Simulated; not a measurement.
# SrAs4Rh6, PBE: a self-consistent calculation at fixed positions

Program: an electronic-structure code (development build), plane waves with its own PAW datasets. The cell is strained, with displaced atoms. It was generated, and needn't be a real material.

## Input

Lengths are in Å, energies in eV and positions fractional. Keys for the starting density, mixing and convergence are left out.

```yaml
crystal:
  lattice:
    - [7.206153, -0.104736, 0.182621]
    - [-3.693781, 6.253163, -0.243283]
    - [0.096778, -0.092996, 3.848962]
  atoms:
    - { symbol: Sr, position: [0.000488, 0.978202, 0.924129] }
    - { symbol: As, position: [0.810699, 0.163518, 0.503292] }
    - { symbol: As, position: [0.375545, 0.183797, 0.577907] }
    - { symbol: As, position: [0.825338, 0.641427, 0.524986] }
    - { symbol: Rh, position: [0.520494, 0.435079, 0.968583] }
    - { symbol: Rh, position: [0.939226, 0.495596, 0.013848] }
    - { symbol: Rh, position: [0.479518, 0.054757, 0.96661] }
    - { symbol: As, position: [0.369193, 0.694324, 0.026991] }
    - { symbol: Rh, position: [0.19378, 0.794724, 0.476162] }
    - { symbol: Rh, position: [0.619567, 0.834323, 0.492741] }
    - { symbol: Rh, position: [0.223, 0.389806, 0.547746] }
kpoints:
  mp_grid: { grid: [3, 3, 5], shift: [0.0, 0.5, 0.0] }
magnetization:
  spin_polarized: false
scf:
  occupations: { method: fermi_dirac }
  lower_state_search: "off"
hamiltonian:
  pseudopotentials: { kind: paw }
  xc: pbe
basis:
  ecutwfc: 420
```

## Result

- Free energy: -61387.0455 eV per cell, -5580.6405 eV per atom (its zero depends on the PAW datasets)
- Energy extrapolated to zero smearing: -61386.9590 eV per cell
- Valence electrons: 172
- k-points at the start of the run: 23
- Spin: not polarised

Electrons near each atom are the smooth valence density's integral over a sphere (radii in Å: Sr 1.40, As 1.40, Rh 1.40). The spheres may overlap, only waves up to 11 Å⁻¹ are summed, and the values aren't ionic charges.

| Atom | Electrons |
|---|---|
| Sr 1 | 8.44 |
| As 2 | 14.69 |
| As 3 | 15.26 |
| As 4 | 14.59 |
| Rh 5 | 16.66 |
| Rh 6 | 16.26 |
| Rh 7 | 16.71 |
| As 8 | 14.65 |
| Rh 9 | 16.70 |
| Rh 10 | 16.89 |
| Rh 11 | 16.46 |

Long-wave Fourier components of the smooth valence density, as its integral over the cell times exp(-iG·r), in electrons:

| h k l | d, Å | Re | Im |
|---|---|---|---|
| 1 -1 0 | 6.298 | -11.9 | -4.30 |
| 0 1 0 | 6.194 | -7.26 | 6.73 |
| 1 0 0 | 6.150 | -18.6 | -8.04 |
| 0 0 1 | 3.842 | -16.2 | 13.7 |
| 1 -2 0 | 3.624 | -7.72 | 13.0 |
| 2 -1 0 | 3.599 | -11.0 | -0.99 |
| 1 1 0 | 3.540 | -14.6 | 6.45 |
| 1 -1 1 | 3.383 | -5.04 | -1.24 |
| 0 1 -1 | 3.337 | -24.5 | -4.45 |
| 1 0 1 | 3.286 | -10.7 | -6.70 |
| 1 0 -1 | 3.232 | -16.7 | 1.95 |
| 0 1 1 | 3.197 | -2.65 | -0.56 |
| 1 -1 -1 | 3.186 | -17.5 | -19.1 |
| 2 -2 0 | 3.149 | -11.0 | -2.52 |

This state isn't known to be the ground state.
